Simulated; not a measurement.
# V2O6Pb2, PBE +U: a self-consistent calculation at fixed positions

Program: an electronic-structure code (development build), plane waves with its own PAW datasets. The cell is a known structure type with other elements put in, at an estimated volume. It was generated, and needn't be a real material.

## Input

Lengths are in Å, energies in eV and positions fractional. Keys for the starting density, mixing and convergence are left out.

```yaml
crystal:
  lattice:
    - [3.86011594, 0.0, 0.0]
    - [0.0, 3.86011594, 0.0]
    - [0.0, 0.0, 7.72023187]
  atoms:
    - { symbol: V, position: [0.0, 0.0, 0.0], spin: 1.0 }
    - { symbol: V, position: [0.0, 0.0, 0.5], spin: 1.0 }
    - { symbol: O, position: [0.5, 0.0, 0.0] }
    - { symbol: O, position: [0.5, 0.0, 0.5] }
    - { symbol: O, position: [0.0, 0.5, 0.0] }
    - { symbol: O, position: [0.0, 0.5, 0.5] }
    - { symbol: O, position: [0.0, 0.0, 0.25] }
    - { symbol: O, position: [0.0, 0.0, 0.75] }
    - { symbol: Pb, position: [0.5, 0.5, 0.25] }
    - { symbol: Pb, position: [0.5, 0.5, 0.75] }
kpoints:
  mp_grid: { grid: [5, 5, 3], shift: [0.0, 0.0, 0.5] }
magnetization:
  spin_polarized: true
scf:
  occupations: { method: fermi_dirac }
hamiltonian:
  pseudopotentials: { kind: paw }
  xc: pbe
  hubbard:
    projectors: all-electron-ortho-atomic
    sites: [{ species: V, l: d, u_eff: 5.19 }]
basis:
  ecutwfc: 420
```

## Result

- Free energy: -33036.4612 eV per cell, -3303.6461 eV per atom (its zero depends on the PAW datasets)
- Energy extrapolated to zero smearing: -33036.4593 eV per cell
- Valence electrons: 90
- k-points at the start of the run: 38 (the crystal's symmetry wasn't imposed)
- Spin: collinear
- Total spin moment of the cell: about 2.0 μB

Electrons near each atom are the smooth valence density's integral over a sphere (radii in Å: V 1.40, O 0.95, Pb 1.40). The spheres may overlap, only waves up to 11 Å⁻¹ are summed, and the values aren't ionic charges. The spin moments are the program's own, from other spheres that don't overlap.

| Atom | Electrons | Spin moment, μB |
|---|---|---|
| V 1 | 13.27 | 0.87 |
| V 2 | 13.27 | 0.87 |
| O 3 | 5.74 | -0.04 |
| O 4 | 5.74 | -0.04 |
| O 5 | 5.74 | -0.04 |
| O 6 | 5.74 | -0.04 |
| O 7 | 5.73 | -0.03 |
| O 8 | 5.73 | -0.03 |
| Pb 9 | 11.83 | 0.00 |
| Pb 10 | 11.83 | 0.00 |

Long-wave Fourier components of the smooth valence density, as the integral over the cell of the density times exp(-iG·r), in electrons:

| h k l | d, Å | Re | Im |
|---|---|---|---|
| 0 1 0 | 3.860 | 10.7 | 0.00 |
| 1 0 0 | 3.860 | 10.7 | 0.00 |
| 0 0 2 | 3.860 | 10.5 | 0.00 |
| 1 1 0 | 2.729 | 20.2 | 0.00 |
| 1 -1 0 | 2.729 | 20.2 | 0.00 |
| 0 1 2 | 2.729 | 20.1 | 0.00 |
| 0 1 -2 | 2.729 | 20.1 | 0.00 |
| 1 0 2 | 2.729 | 20.1 | 0.00 |
| 1 0 -2 | 2.729 | 20.1 | 0.00 |
| 1 1 1 | 2.573 | 0.12 | 0.00 |
| 1 1 -1 | 2.573 | 0.12 | 0.00 |
| 1 -1 1 | 2.573 | -0.12 | 0.00 |
| 1 -1 -1 | 2.573 | -0.12 | 0.00 |
| 1 1 2 | 2.229 | -18.6 | 0.00 |

This state isn't known to be the ground state.
